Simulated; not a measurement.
# Hf4Si4Ni4, a composed functional: a self-consistent calculation at fixed positions

Program: an electronic-structure code (development build), plane waves with its own PAW datasets. The cell is a known structure type with other elements put in, at an estimated volume. It was generated, and needn't be a real material.

## Input

Lengths are in Å, energies in eV and positions fractional. Keys for the starting density, mixing and convergence are left out.

```yaml
crystal:
  lattice:
    - [6.386893, 0.0, 0.0]
    - [0.0, 3.766031, 0.0]
    - [0.0, 0.0, 7.354162]
  atoms:
    - { symbol: Hf, position: [0.0274, 0.25, 0.1815] }
    - { symbol: Hf, position: [0.4726, 0.75, 0.6815] }
    - { symbol: Hf, position: [0.5274, 0.25, 0.3185] }
    - { symbol: Hf, position: [0.9726, 0.75, 0.8185] }
    - { symbol: Si, position: [0.7645, 0.25, 0.6312] }
    - { symbol: Si, position: [0.7355, 0.75, 0.1312] }
    - { symbol: Si, position: [0.2645, 0.25, 0.8688] }
    - { symbol: Si, position: [0.2355, 0.75, 0.3688] }
    - { symbol: Ni, position: [0.1426, 0.25, 0.559] }
    - { symbol: Ni, position: [0.3574, 0.75, 0.059] }
    - { symbol: Ni, position: [0.6426, 0.25, 0.941] }
    - { symbol: Ni, position: [0.8574, 0.75, 0.441] }
kpoints:
  mp_grid: { grid: [3, 5, 3], shift: [0.5, 0.0, 0.5] }
magnetization:
  spin_polarized: false
scf:
  occupations: { method: methfessel_paxton, width: 0.0143 }
  lower_state_search: "off"
hamiltonian:
  pseudopotentials: { kind: paw }
  xc: { exchange: { slater: 0.22, rpw86: 0.78 }, correlation: pbe }
basis:
  ecutwfc: 420
```

## Result

- Free energy: -88732.0722 eV per cell, -7394.3394 eV per atom (its zero depends on the PAW datasets)
- Energy extrapolated to zero smearing: -88732.0721 eV per cell
- Valence electrons: 192
- k-points at the start of the run: 12
- Spin: not polarised

Electrons near each atom are the smooth valence density's integral over a sphere (radii in Å: Hf 1.40, Si 1.40, Ni 1.38). The spheres may overlap, only waves up to 11 Å⁻¹ are summed, and the values aren't ionic charges.

| Atom | Electrons |
|---|---|
| Hf 1 | 24.09 |
| Hf 2 | 24.09 |
| Hf 3 | 24.09 |
| Hf 4 | 24.09 |
| Si 5 | 3.84 |
| Si 6 | 3.84 |
| Si 7 | 3.84 |
| Si 8 | 3.84 |
| Ni 9 | 17.94 |
| Ni 10 | 17.94 |
| Ni 11 | 17.94 |
| Ni 12 | 17.94 |

Long-wave Fourier components of the smooth valence density, as its integral over the cell times exp(-iG·r), in electrons:

| h k l | d, Å | Re | Im |
|---|---|---|---|
| 1 0 1 | 4.822 | -1.95 | 0.00 |
| 1 0 -1 | 4.822 | -1.95 | 0.00 |
| 0 0 2 | 3.677 | -7.74 | 0.00 |
| 0 1 1 | 3.352 | -42.5 | 0.00 |
| 0 1 -1 | 3.352 | 42.5 | 0.00 |
| 2 0 0 | 3.193 | 50.6 | 0.00 |
| 1 0 2 | 3.187 | -33.7 | 0.00 |
| 1 0 -2 | 3.187 | 33.7 | 0.00 |
| 1 1 1 | 2.968 | 31.6 | 0.00 |
| 1 1 -1 | 2.968 | 31.6 | 0.00 |
| 1 -1 1 | 2.968 | -31.6 | 0.00 |
| 1 -1 -1 | 2.968 | -31.6 | 0.00 |
| 2 0 1 | 2.929 | -2.47 | 0.00 |
| 2 0 -1 | 2.929 | 2.47 | 0.00 |

This state isn't known to be the ground state.
